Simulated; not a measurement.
# Cr3B4, a composed functional: a self-consistent calculation at fixed positions

Program: an electronic-structure code (development build), plane waves with its own PAW datasets. The cell is strained, with displaced atoms. It was generated, and needn't be a real material.

## Input

Lengths are in Å, energies in eV and positions fractional. Keys for the starting density, mixing and convergence are left out.

```yaml
crystal:
  lattice:
    - [0.045596, -0.011085, 3.001153]
    - [3.082274, -0.067132, 0.046122]
    - [1.371979, 6.589605, -1.501961]
  atoms:
    - { symbol: Cr, position: [0.149369, 0.795494, 0.377657] }
    - { symbol: Cr, position: [0.817744, 0.196166, 0.620677] }
    - { symbol: B, position: [0.351692, 0.645523, 0.720828] }
    - { symbol: B, position: [0.645035, 0.334837, 0.272136] }
    - { symbol: Cr, position: [0.49912, 0.011235, 0.989414] }
    - { symbol: B, position: [0.929788, 0.548138, 0.865407] }
    - { symbol: B, position: [0.070469, 0.41284, 0.129327] }
kpoints:
  mp_grid: { grid: [6, 6, 3], shift: [0.5, 0.5, 0.5] }
magnetization:
  spin_polarized: false
scf:
  occupations: { method: fermi_dirac, width: 0.0193 }
  lower_state_search: "off"
hamiltonian:
  pseudopotentials: { kind: paw }
  xc: { exchange: rpbe, correlation: pbe }
basis:
  ecutwfc: 420
```

## Result

- Free energy: -10777.2857 eV per cell, -1539.6122 eV per atom (its zero depends on the PAW datasets)
- Energy extrapolated to zero smearing: -10777.2824 eV per cell
- Valence electrons: 54
- k-points at the start of the run: 54
- Spin: not polarised

Electrons near each atom are the smooth valence density's integral over a sphere (radii in Å: Cr 1.40, B 1.15). The spheres may overlap, only waves up to 11 Å⁻¹ are summed, and the values aren't ionic charges.

| Atom | Electrons |
|---|---|
| Cr 1 | 13.89 |
| Cr 2 | 13.92 |
| B 3 | 3.27 |
| B 4 | 3.25 |
| Cr 5 | 13.88 |
| B 6 | 3.44 |
| B 7 | 3.39 |

Long-wave Fourier components of the smooth valence density, as its integral over the cell times exp(-iG·r), in electrons:

| h k l | d, Å | Re | Im |
|---|---|---|---|
| 0 0 1 | 6.613 | -3.10 | 0.79 |
| 0 0 2 | 3.306 | 7.45 | 1.20 |
| 0 1 0 | 3.028 | 11.1 | -0.96 |
| 0 1 1 | 2.970 | 13.0 | -0.34 |
| 1 0 -1 | 2.930 | -4.33 | 0.97 |
| 1 0 0 | 2.922 | 0.91 | 0.91 |
| 0 1 -1 | 2.578 | -5.16 | -1.48 |
| 1 0 -2 | 2.488 | -19.3 | -0.32 |
| 0 1 2 | 2.474 | -6.17 | 0.01 |
| 1 0 1 | 2.473 | -21.2 | -2.21 |
| 0 0 3 | 2.204 | 16.2 | 1.59 |
| 1 1 0 | 2.182 | 6.70 | 2.21 |
| 1 -1 -1 | 2.117 | 6.81 | 1.02 |
| 1 1 -1 | 2.094 | -19.7 | -0.65 |

This state isn't known to be the ground state.
